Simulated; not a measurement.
# Cr2, PBE: a self-consistent calculation at fixed positions

Program: an electronic-structure code (development build), plane waves with its own PAW datasets. The cell is a known structure type with other elements put in, at an estimated volume. It was generated, and needn't be a real material.

## Input

Lengths are in Å, energies in eV and positions fractional. Keys for the starting density, mixing and convergence are left out.

```yaml
crystal:
  lattice:
    - [2.98103526, 0.0, 0.0]
    - [0.0, 2.98103526, 0.0]
    - [0.0, 0.0, 2.98103526]
  atoms:
    - { symbol: Cr, position: [0.0, 0.0, 0.0], spin: 2.21, spin_axis: [0.0, 0.0, 1.0] }
    - { symbol: Cr, position: [0.5, 0.5, 0.5], spin: 2.21, spin_axis: [1.0, 0.0, 0.0] }
kpoints:
  mp_grid: { grid: [6, 6, 6], shift: [0.0, 0.0, 0.0] }
magnetization:
  noncollinear: true
  spin_orbit: false
scf:
  occupations: { method: gaussian, width: 0.0852 }
hamiltonian:
  pseudopotentials: { kind: paw }
  xc: pbe
basis:
  ecutwfc: 420
```

## Result

The moments were held by a constraint that the input above leaves out: spin_locking {"lock_directions": true}.

- Free energy: -6755.1852 eV per cell, -3377.5926 eV per atom (its zero depends on the PAW datasets)
- Energy extrapolated to zero smearing: -6755.1833 eV per cell
- Valence electrons: 28
- k-points at the start of the run: 20
- Spin: spinor wavefunctions, with every site's spin moment under 0.01 μB

Electrons near each atom are the smooth valence density's integral over a sphere (radii in Å: Cr 1.40). The spheres may overlap, only waves up to 11 Å⁻¹ are summed, and the values aren't ionic charges.

| Atom | Electrons |
|---|---|
| Cr 1 | 13.58 |
| Cr 2 | 13.58 |

Long-wave Fourier components of the smooth valence density, as its integral over the cell times exp(-iG·r), in electrons:

| h k l | d, Å | Re | Im |
|---|---|---|---|
| 0 1 1 | 2.108 | 13.8 | 0.00 |
| 0 1 -1 | 2.108 | 13.8 | 0.00 |
| 1 0 1 | 2.108 | 13.8 | 0.00 |
| 1 0 -1 | 2.108 | 13.8 | 0.00 |
| 1 1 0 | 2.108 | 13.8 | 0.00 |
| 1 -1 0 | 2.108 | 13.8 | 0.00 |
| 0 0 2 | 1.490 | 8.75 | 0.00 |
| 0 2 0 | 1.490 | 8.75 | 0.00 |
| 2 0 0 | 1.490 | 8.75 | 0.00 |
| 1 1 2 | 1.217 | 5.89 | 0.00 |
| 1 1 -2 | 1.217 | 5.89 | 0.00 |
| 1 2 1 | 1.217 | 5.89 | 0.00 |
| 1 2 -1 | 1.217 | 5.89 | 0.00 |
| 1 -2 1 | 1.217 | 5.89 | 0.00 |
